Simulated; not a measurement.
# YbP2Ni2, PBE: a self-consistent calculation at fixed positions

Program: an electronic-structure code (development build), plane waves with its own PAW datasets. The cell matches entry 1538727 of the Crystallography Open Database, at 1.008 times its volume per atom.

## Input

Lengths are in Å, energies in eV and positions fractional. Keys for the starting density, mixing and convergence are left out.

```yaml
crystal:
  lattice:
    - [0.0, 3.843097, 0.0]
    - [3.843097, 0.0, 0.0]
    - [1.921548, 1.921548, -4.674416]
  atoms:
    - { symbol: Yb, position: [0.0, 0.0, 0.0] }
    - { symbol: P, position: [0.375, 0.375, 0.25] }
    - { symbol: P, position: [0.625, 0.625, 0.75] }
    - { symbol: Ni, position: [0.75, 0.25, 0.5] }
    - { symbol: Ni, position: [0.25, 0.75, 0.5] }
kpoints:
  mp_grid: { grid: [5, 5, 4], shift: [0.0, 0.0, 0.0] }
magnetization:
  spin_polarized: false
scf:
  occupations: { method: fermi_dirac }
  lower_state_search: "off"
hamiltonian:
  pseudopotentials: { kind: paw }
  xc: pbe
basis:
  ecutwfc: 420
```

## Result

- Free energy: -26990.5954 eV per cell, -5398.1191 eV per atom (its zero depends on the PAW datasets)
- Energy extrapolated to zero smearing: -26990.5262 eV per cell
- Valence electrons: 70
- k-points at the start of the run: 33
- Spin: not polarised

Electrons near each atom are the smooth valence density's integral over a sphere (radii in Å: Yb 1.40, P 1.39, Ni 1.38). The spheres may overlap, only waves up to 11 Å⁻¹ are summed, and the values aren't ionic charges.

| Atom | Electrons |
|---|---|
| Yb 1 | 22.20 |
| P 2 | 5.06 |
| P 3 | 5.06 |
| Ni 4 | 18.29 |
| Ni 5 | 18.29 |

Long-wave Fourier components of the smooth valence density, as its integral over the cell times exp(-iG·r), in electrons:

| h k l | d, Å | Re | Im |
|---|---|---|---|
| 0 0 1 | 4.674 | -11.7 | 0.00 |
| 0 1 0 | 3.554 | 14.6 | 0.00 |
| 0 1 1 | 3.554 | 14.6 | 0.00 |
| 1 0 0 | 3.554 | 14.6 | 0.00 |
| 1 0 1 | 3.554 | 14.6 | 0.00 |
| 1 1 1 | 2.717 | -7.77 | 0.00 |
| 1 -1 0 | 2.717 | -7.77 | 0.00 |
| 0 1 -1 | 2.421 | 15.5 | 0.00 |
| 1 0 -1 | 2.421 | 15.5 | 0.00 |
| 0 1 2 | 2.421 | 15.5 | 0.00 |
| 1 0 2 | 2.421 | 15.5 | 0.00 |
| 1 1 0 | 2.349 | 37.5 | 0.00 |
| 1 1 2 | 2.349 | 37.5 | 0.00 |
| 1 -1 1 | 2.349 | 37.5 | 0.00 |

This state isn't known to be the ground state.
